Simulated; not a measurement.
# O4CaGeLi2, PBE with spin-orbit coupling: a self-consistent calculation at fixed positions

Program: an electronic-structure code (development build), plane waves with its own PAW datasets. The cell is strained, with displaced atoms. It was generated, and needn't be a real material.

## Input

Lengths are in Å, energies in eV and positions fractional. Keys for the starting density, mixing and convergence are left out.

```yaml
crystal:
  lattice:
    - [-2.604534, 2.613241, 3.338857]
    - [2.503686, -2.558833, 3.217831]
    - [2.550147, 2.504446, -3.296445]
  atoms:
    - { symbol: O, position: [0.348335, 0.341852, 0.404894] }
    - { symbol: O, position: [0.660257, 0.020946, 0.003079] }
    - { symbol: O, position: [0.937518, 0.972712, 0.645474] }
    - { symbol: O, position: [0.095351, 0.679786, 0.039114] }
    - { symbol: Ca, position: [0.486728, 0.533826, 0.034844] }
    - { symbol: Ge, position: [0.060352, 0.017526, 0.059293] }
    - { symbol: Li, position: [0.752653, 0.23567, 0.464091] }
    - { symbol: Li, position: [0.229653, 0.737561, 0.510296] }
kpoints:
  mp_grid: { grid: [5, 5, 5], shift: [0.5, 0.0, 0.0] }
magnetization:
  noncollinear: true
  spin_orbit: true
scf:
  occupations: { method: gaussian, width: 0.1732 }
hamiltonian:
  pseudopotentials: { kind: paw_fr }
  xc: pbe
basis:
  ecutwfc: 420
```

## Result

- Free energy: -8796.4222 eV per cell, -1099.5528 eV per atom (its zero depends on the PAW datasets)
- Energy extrapolated to zero smearing: -8796.4222 eV per cell
- Valence electrons: 54
- k-points at the start of the run: 63
- Spin: spinor wavefunctions, with every site's spin moment under 0.01 μB

Electrons near each atom are the smooth valence density's integral over a sphere (radii in Å: O 0.95, Ca 1.40, Ge 1.40, Li 1.40). The spheres may overlap, only waves up to 11 Å⁻¹ are summed, and the values aren't ionic charges.

| Atom | Electrons |
|---|---|
| O 1 | 6.04 |
| O 2 | 5.73 |
| O 3 | 5.82 |
| O 4 | 5.93 |
| Ca 5 | 8.61 |
| Ge 6 | 16.59 |
| Li 7 | 3.91 |
| Li 8 | 3.60 |

Long-wave Fourier components of the smooth valence density, as the integral over the cell of the density times exp(-iG·r), in electrons:

| h k l | d, Å | Re | Im |
|---|---|---|---|
| 1 0 0 | 4.065 | 6.83 | -5.34 |
| 1 0 -1 | 4.061 | 8.95 | -2.80 |
| 0 1 -1 | 4.002 | 8.45 | 3.60 |
| 0 1 0 | 3.943 | 9.38 | 0.82 |
| 1 -1 0 | 3.633 | 14.5 | 1.54 |
| 0 0 1 | 3.557 | 14.5 | -5.64 |
| 1 1 -1 | 3.277 | 7.95 | -1.20 |
| 1 -1 1 | 2.558 | 2.24 | -2.18 |
| 1 -1 -1 | 2.526 | 5.64 | 1.87 |
| 2 0 -1 | 2.475 | 15.7 | -16.0 |
| 1 1 -2 | 2.423 | 12.7 | 15.9 |
| 1 1 0 | 2.398 | 16.1 | 8.83 |
| 0 2 -1 | 2.394 | 16.2 | -11.2 |
| 2 -1 0 | 2.191 | -1.84 | -10.1 |

This state isn't known to be the ground state.
